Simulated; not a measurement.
# Ni2Te2, r2SCAN: a self-consistent calculation at fixed positions

Program: an electronic-structure code (development build), plane waves with its own PAW datasets. The cell is a known structure type with other elements put in, at an estimated volume. It was generated, and needn't be a real material.

## Input

Lengths are in Å, energies in eV and positions fractional. Keys for the starting density, mixing and convergence are left out.

```yaml
crystal:
  lattice:
    - [2.85650649, 2.85650649, 0.0]
    - [-2.85650649, 2.85650649, 0.0]
    - [0.0, 0.0, 5.71301299]
  atoms:
    - { symbol: Ni, position: [0.0, 0.0, 0.0], spin: 2.0 }
    - { symbol: Ni, position: [0.5, 0.5, 0.5], spin: -2.0 }
    - { symbol: Te, position: [0.0, 0.0, 0.5] }
    - { symbol: Te, position: [0.5, 0.5, 0.0] }
kpoints:
  mp_grid: { grid: [5, 5, 3], shift: [0.5, 0.5, 0.5] }
magnetization:
  spin_polarized: true
scf:
  occupations: { method: gaussian, width: 0.0484 }
hamiltonian:
  pseudopotentials: { kind: paw }
  xc: r2scan
basis:
  ecutwfc: 500
```

## Result

- Free energy: -25679.6148 eV per cell, -6419.9037 eV per atom (its zero depends on the PAW datasets)
- Energy extrapolated to zero smearing: -25679.6139 eV per cell
- Valence electrons: 68
- k-points at the start of the run: 12
- Spin: collinear
- Total spin moment of the cell: about 0.0 μB

Electrons near each atom are the smooth valence density's integral over a sphere (radii in Å: Ni 1.38, Te 1.40). The spheres may overlap, only waves up to 11 Å⁻¹ are summed, and the values aren't ionic charges. The spin moments are the program's own, from other spheres that don't overlap.

| Atom | Electrons | Spin moment, μB |
|---|---|---|
| Ni 1 | 17.16 | 0.97 |
| Ni 2 | 17.16 | -0.97 |
| Te 3 | 14.00 | 0.01 |
| Te 4 | 14.00 | -0.01 |

Long-wave Fourier components of the smooth valence density, as the integral over the cell of the density times exp(-iG·r), in electrons:

| h k l | d, Å | Re | Im |
|---|---|---|---|
| 0 1 1 | 3.298 | 8.03 | 0.00 |
| 0 1 -1 | 3.298 | 8.03 | 0.00 |
| 1 0 1 | 3.298 | 8.03 | 0.00 |
| 1 0 -1 | 3.298 | 8.03 | 0.00 |
| 0 0 2 | 2.857 | 44.4 | 0.00 |
| 1 1 0 | 2.857 | 44.3 | 0.00 |
| 1 -1 0 | 2.857 | 44.3 | 0.00 |
| 1 1 2 | 2.020 | 33.3 | 0.00 |
| 1 1 -2 | 2.020 | 33.3 | 0.00 |
| 1 -1 2 | 2.020 | 33.3 | 0.00 |
| 1 -1 -2 | 2.020 | 33.3 | 0.00 |
| 0 2 0 | 2.020 | 33.3 | 0.00 |
| 2 0 0 | 2.020 | 33.3 | 0.00 |
| 0 1 3 | 1.722 | 8.84 | 0.00 |

This state isn't known to be the ground state.
